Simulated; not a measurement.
# PdO2Ag2, a composed functional: a self-consistent calculation at fixed positions

Program: an electronic-structure code (development build), plane waves with its own PAW datasets. The cell is strained, with displaced atoms. It was generated, and needn't be a real material.

## Input

Lengths are in Å, energies in eV and positions fractional. Keys for the starting density, mixing and convergence are left out.

```yaml
crystal:
  lattice:
    - [-0.010886, 3.035401, -0.005344]
    - [4.554112, -0.016486, 0.019336]
    - [2.250606, 1.51825, -4.946778]
  atoms:
    - { symbol: Pd, position: [0.982161, 0.999555, 0.008605], spin: 1.0 }
    - { symbol: O, position: [0.369378, 0.863015, 0.272027] }
    - { symbol: O, position: [0.654291, 0.155359, 0.720379] }
    - { symbol: Ag, position: [0.359609, 0.358789, 0.283415] }
    - { symbol: Ag, position: [0.646701, 0.641945, 0.720067] }
kpoints:
  mp_grid: { grid: [4, 3, 2], shift: [0, 0, 0] }
magnetization:
  spin_polarized: true
scf:
  occupations: { method: gaussian, width: 0.0692 }
hamiltonian:
  pseudopotentials: { kind: paw }
  xc:
    exchange: pbe
    correlation: pbe
    exx: { coeff: 0.379, omega: 0.175 }
basis:
  ecutwfc: 420
```

## Result

The hybrid ran on the mesh above. Its free energy and density were then corrected to a 6×4×4 mesh, by adding the change that a PBE run showed between the two meshes.

- Free energy: -23297.8718 eV per cell, -4659.5744 eV per atom (its zero depends on the PAW datasets)
- Valence electrons: 68
- k-points at the start of the run: 14
- Spin: collinear, with every site's spin moment under 0.01 μB

Electrons near each atom are the smooth valence density's integral over a sphere (radii in Å: Pd 1.40, O 0.95, Ag 1.40). The spheres may overlap, only waves up to 11 Å⁻¹ are summed, and the values aren't ionic charges.

| Atom | Electrons |
|---|---|
| Pd 1 | 17.60 |
| O 2 | 5.69 |
| O 3 | 5.64 |
| Ag 4 | 17.99 |
| Ag 5 | 17.99 |

Long-wave Fourier components of the smooth valence density, as its integral over the cell times exp(-iG·r), in electrons:

| h k l | d, Å | Re | Im |
|---|---|---|---|
| 0 0 1 | 4.954 | 6.93 | -0.77 |
| 0 1 0 | 4.151 | 1.20 | -0.29 |
| 0 1 1 | 4.125 | 1.78 | -0.69 |
| 1 0 1 | 2.905 | -10.5 | 1.46 |
| 1 0 0 | 2.899 | -9.55 | 1.97 |
| 0 1 -1 | 2.684 | 23.8 | 1.36 |
| 0 1 2 | 2.663 | 23.9 | -1.52 |
| 1 -1 0 | 2.534 | 24.2 | 0.83 |
| 1 1 1 | 2.517 | 24.1 | 0.71 |
| 0 0 2 | 2.477 | -17.5 | -0.98 |
| 0 2 1 | 2.277 | 35.5 | -1.36 |
| 1 -1 1 | 2.263 | 6.49 | 0.60 |
| 1 -1 -1 | 2.249 | 5.53 | 1.39 |
| 1 1 0 | 2.246 | 6.10 | 0.86 |

This state isn't known to be the ground state.
